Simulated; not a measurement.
# Si2Ce, a composed functional: a self-consistent calculation at fixed positions

Program: an electronic-structure code (development build), plane waves with its own PAW datasets. The cell is a known structure type with other elements put in, then strained and with its atoms displaced. It was generated, and needn't be a real material.

## Input

Lengths are in Å, energies in eV and positions fractional. Keys for the starting density, mixing and convergence are left out.

```yaml
crystal:
  lattice:
    - [3.901538, -0.107302, -0.009578]
    - [-2.043695, 3.474659, -0.079341]
    - [-0.0103, -0.104462, 4.155115]
  atoms:
    - { symbol: Si, position: [0.271735, 0.600872, 0.483497] }
    - { symbol: Si, position: [0.549613, 0.278368, 0.487373] }
    - { symbol: Ce, position: [0.90338, 0.98043, 0.952003] }
kpoints:
  mp_grid: { grid: [5, 5, 4], shift: [0.0, 0.5, 0.5] }
magnetization:
  spin_polarized: false
scf:
  occupations: { method: fermi_dirac, width: 0.0286 }
  lower_state_search: "off"
hamiltonian:
  pseudopotentials: { kind: paw }
  xc:
    exchange: { pbe: { weight: 1.0, kappa: 0.891, mu: 0.2505 } }
    correlation: lda
basis:
  ecutwfc: 420
```

## Result

- Free energy: -7987.0793 eV per cell, -2662.3598 eV per atom (its zero depends on the PAW datasets)
- Energy extrapolated to zero smearing: -7987.0735 eV per cell
- Valence electrons: 20
- k-points at the start of the run: 50
- Spin: not polarised

Electrons near each atom are the smooth valence density's integral over a sphere (radii in Å: Si 1.40, Ce 1.40). The spheres may overlap, only waves up to 11 Å⁻¹ are summed, and the values aren't ionic charges.

| Atom | Electrons |
|---|---|
| Si 1 | 3.97 |
| Si 2 | 3.95 |
| Ce 3 | 9.53 |

Long-wave Fourier components of the smooth valence density, as its integral over the cell times exp(-iG·r), in electrons:

| h k l | d, Å | Re | Im |
|---|---|---|---|
| 0 0 1 | 4.151 | 2.51 | 1.73 |
| 1 -1 0 | 3.467 | 4.14 | 2.54 |
| 0 1 0 | 3.414 | 4.03 | 0.04 |
| 1 0 0 | 3.307 | 2.76 | 2.03 |
| 0 1 -1 | 2.704 | 4.56 | -0.43 |
| 1 -1 1 | 2.687 | 3.06 | 2.75 |
| 1 -1 -1 | 2.636 | 3.88 | 0.67 |
| 1 0 -1 | 2.626 | 4.26 | 1.52 |
| 0 1 1 | 2.575 | 3.71 | 1.72 |
| 1 0 1 | 2.550 | 2.68 | 3.08 |
| 0 0 2 | 2.076 | 1.59 | 0.99 |
| 1 -2 0 | 2.014 | 1.60 | 0.54 |
| 2 -1 0 | 1.949 | 0.60 | 1.17 |
| 1 1 0 | 1.920 | 0.88 | 0.77 |

This state isn't known to be the ground state.
